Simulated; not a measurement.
# U2N2Sb, r2SCAN: a self-consistent calculation at fixed positions

Program: an electronic-structure code (development build), plane waves with its own PAW datasets. The cell matches entry 1539546 of the Crystallography Open Database, at 1.042 times its volume per atom.

## Input

Lengths are in Å, energies in eV and positions fractional. Keys for the starting density, mixing and convergence are left out.

```yaml
crystal:
  lattice:
    - [-1.97334099, 1.97334099, 6.24528838]
    - [1.97334099, -1.97334099, 6.24528838]
    - [1.97334099, 1.97334099, -6.24528838]
  atoms:
    - { symbol: U, position: [0.344, 0.344, 0.0] }
    - { symbol: U, position: [0.656, 0.656, 0.0] }
    - { symbol: "N", position: [0.75, 0.25, 0.5] }
    - { symbol: "N", position: [0.25, 0.75, 0.5] }
    - { symbol: Sb, position: [0.0, 0.0, 0.0] }
kpoints:
  mp_grid: { grid: [5, 5, 6], shift: [0.5, 0.5, 0.5] }
magnetization:
  spin_polarized: false
scf:
  occupations: { method: cold, width: 0.2262 }
  lower_state_search: standard
hamiltonian:
  pseudopotentials: { kind: paw }
  xc: r2scan
basis:
  ecutwfc: 500
```

## Result

- Free energy: -35473.0730 eV per cell, -7094.6146 eV per atom (its zero depends on the PAW datasets)
- Energy extrapolated to zero smearing: -35473.0153 eV per cell
- Valence electrons: 53
- k-points at the start of the run: 45
- Spin: not polarised

Electrons near each atom are the smooth valence density's integral over a sphere (radii in Å: U 1.40, N 1.02, Sb 1.40). The spheres may overlap, only waves up to 11 Å⁻¹ are summed, and the values aren't ionic charges.

| Atom | Electrons |
|---|---|
| U 1 | 10.95 |
| U 2 | 10.95 |
| N 3 | 5.01 |
| N 4 | 5.01 |
| Sb 5 | 13.18 |

Long-wave Fourier components of the smooth valence density, as the integral over the cell of the density times exp(-iG·r), in electrons:

| h k l | d, Å | Re | Im |
|---|---|---|---|
| 1 1 -1 | 6.245 | -4.53 | 0.00 |
| 0 1 0 | 3.763 | 2.29 | 0.00 |
| 0 1 -1 | 3.763 | 2.29 | 0.00 |
| 1 0 0 | 3.763 | 2.29 | 0.00 |
| 1 0 -1 | 3.763 | 2.29 | 0.00 |
| 2 2 -2 | 3.123 | 8.22 | 0.00 |
| 1 2 -2 | 2.864 | 18.3 | 0.00 |
| 1 2 -1 | 2.864 | 18.3 | 0.00 |
| 2 1 -2 | 2.864 | 18.3 | 0.00 |
| 2 1 -1 | 2.864 | 18.3 | 0.00 |
| 0 0 1 | 2.791 | 11.3 | 0.00 |
| 1 -1 0 | 2.791 | 11.3 | 0.00 |
| 0 2 -1 | 2.548 | 10.6 | 0.00 |
| 1 1 0 | 2.548 | 10.6 | 0.00 |

This state isn't known to be the ground state.
